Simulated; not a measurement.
# Ir2Cd4, r2SCAN: a self-consistent calculation at fixed positions

Program: an electronic-structure code (development build), plane waves with its own PAW datasets. The cell is a known structure type with other elements put in, then strained and with its atoms displaced. It was generated, and needn't be a real material.

## Input

Lengths are in Å, energies in eV and positions fractional. Keys for the starting density, mixing and convergence are left out.

```yaml
crystal:
  lattice:
    - [-3.032841, 3.03626, 2.668267]
    - [3.029931, -3.030143, 2.65801]
    - [3.032434, 3.029736, -2.661316]
  atoms:
    - { symbol: Ir, position: [0.238536, 0.278257, 0.005437] }
    - { symbol: Ir, position: [0.697751, 0.695011, 0.981496] }
    - { symbol: Cd, position: [0.69079, 0.210571, 0.850127] }
    - { symbol: Cd, position: [0.146115, 0.364003, 0.474779] }
    - { symbol: Cd, position: [0.346862, 0.857078, 0.226443] }
    - { symbol: Cd, position: [0.774491, 0.607347, 0.463679] }
kpoints:
  mp_grid: { grid: [5, 5, 4], shift: [0.0, 0.0, 0.5] }
magnetization:
  spin_polarized: false
scf:
  occupations: { method: fermi_dirac }
  lower_state_search: "off"
hamiltonian:
  pseudopotentials: { kind: paw }
  xc: r2scan
basis:
  ecutwfc: 500
```

## Result

- Free energy: -56966.2050 eV per cell, -9494.3675 eV per atom (its zero depends on the PAW datasets)
- Energy extrapolated to zero smearing: -56966.1426 eV per cell
- Valence electrons: 114
- k-points at the start of the run: 50
- Spin: not polarised

Electrons near each atom are the smooth valence density's integral over a sphere (radii in Å: Ir 1.40, Cd 1.40). The spheres may overlap, only waves up to 11 Å⁻¹ are summed, and the values aren't ionic charges.

| Atom | Electrons |
|---|---|
| Ir 1 | 16.54 |
| Ir 2 | 16.52 |
| Cd 3 | 19.33 |
| Cd 4 | 19.14 |
| Cd 5 | 19.04 |
| Cd 6 | 19.22 |

Long-wave Fourier components of the smooth valence density, as its integral over the cell times exp(-iG·r), in electrons:

| h k l | d, Å | Re | Im |
|---|---|---|---|
| 1 -1 0 | 4.288 | 4.79 | 1.77 |
| 0 0 1 | 4.288 | 6.17 | -8.06 |
| 1 0 0 | 4.007 | -5.87 | 4.16 |
| 1 0 -1 | 4.003 | 5.34 | 1.49 |
| 0 1 0 | 3.999 | -15.4 | -5.53 |
| 0 1 -1 | 3.998 | -3.59 | -3.04 |
| 1 -1 1 | 3.033 | 0.73 | 0.91 |
| 1 -1 -1 | 3.031 | 0.63 | -1.81 |
| 1 1 -1 | 2.663 | 30.4 | -2.88 |
| 2 -1 0 | 2.420 | 32.1 | 8.78 |
| 1 0 1 | 2.418 | -31.6 | 3.66 |
| 2 -1 -1 | 2.418 | -34.5 | -7.46 |
| 0 1 1 | 2.416 | 31.4 | -5.80 |
| 1 0 -2 | 2.416 | 30.8 | 6.30 |

This state isn't known to be the ground state.
